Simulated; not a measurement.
# Ba2Y2Ag2Se6, r2SCAN with spin-orbit coupling: a self-consistent calculation at fixed positions

Program: an electronic-structure code (development build), plane waves with its own PAW datasets. The cell is a known structure type with other elements put in, at an estimated volume. It was generated, and needn't be a real material.

## Input

Lengths are in Å, energies in eV and positions fractional. Keys for the starting density, mixing and convergence are left out.

```yaml
crystal:
  lattice:
    - [4.263794, 0.0, 0.0]
    - [2.131897, -7.073786, 0.0]
    - [0.0, 0.0, -10.795427]
  atoms:
    - { symbol: Ba, position: [0.75483, 0.49034, 0.75] }
    - { symbol: Ba, position: [0.24517, 0.50966, 0.25] }
    - { symbol: "Y", position: [0.0, 0.0, 0.0] }
    - { symbol: "Y", position: [0.0, 0.0, 0.5] }
    - { symbol: Ag, position: [0.46833, 0.06334, 0.75] }
    - { symbol: Ag, position: [0.53167, 0.93666, 0.25] }
    - { symbol: Se, position: [0.36053, 0.27894, 0.94967] }
    - { symbol: Se, position: [0.63947, 0.72106, 0.44967] }
    - { symbol: Se, position: [0.63947, 0.72106, 0.05033] }
    - { symbol: Se, position: [0.36053, 0.27894, 0.55033] }
    - { symbol: Se, position: [0.07954, 0.84092, 0.75] }
    - { symbol: Se, position: [0.92046, 0.15908, 0.25] }
kpoints:
  mp_grid: { grid: [5, 3, 2], shift: [0.5, 0.0, 0.0] }
magnetization:
  noncollinear: true
  spin_orbit: true
scf:
  occupations: { method: fermi_dirac }
hamiltonian:
  pseudopotentials: { kind: paw_fr }
  xc: r2scan
basis:
  ecutwfc: 500
```

## Result

- Free energy: -67675.4309 eV per cell, -5639.6192 eV per atom (its zero depends on the PAW datasets)
- Energy extrapolated to zero smearing: -67675.4309 eV per cell
- Valence electrons: 176
- k-points at the start of the run: 16
- Spin: spinor wavefunctions, with every site's spin moment under 0.01 μB

Electrons near each atom are the smooth valence density's integral over a sphere (radii in Å: Ba 1.40, Y 1.40, Ag 1.40, Se 1.40). The spheres may overlap, only waves up to 11 Å⁻¹ are summed, and the values aren't ionic charges.

| Atom | Electrons |
|---|---|
| Ba 1 | 7.32 |
| Ba 2 | 7.32 |
| Y 3 | 8.69 |
| Y 4 | 8.69 |
| Ag 5 | 18.15 |
| Ag 6 | 18.15 |
| Se 7 | 15.11 |
| Se 8 | 15.11 |
| Se 9 | 15.11 |
| Se 10 | 15.11 |
| Se 11 | 15.18 |
| Se 12 | 15.18 |

Long-wave Fourier components of the smooth valence density, as its integral over the cell times exp(-iG·r), in electrons:

| h k l | d, Å | Re | Im |
|---|---|---|---|
| 0 1 0 | 7.074 | 40.2 | 0.00 |
| 0 1 1 | 5.917 | 7.38 | 0.00 |
| 0 1 -1 | 5.917 | -7.38 | 0.00 |
| 0 0 2 | 5.398 | -12.7 | 0.00 |
| 0 1 2 | 4.291 | -24.8 | 0.00 |
| 0 1 -2 | 4.291 | -24.8 | 0.00 |
| 1 0 0 | 4.082 | -25.9 | 0.00 |
| 1 1 0 | 4.082 | -25.9 | 0.00 |
| 1 0 1 | 3.818 | 20.1 | 0.00 |
| 1 0 -1 | 3.818 | -20.1 | 0.00 |
| 1 1 1 | 3.818 | -20.1 | 0.00 |
| 1 1 -1 | 3.818 | 20.1 | 0.00 |
| 0 2 0 | 3.537 | -14.6 | 0.00 |
| 0 2 1 | 3.361 | -8.13 | 0.00 |

This state isn't known to be the ground state.
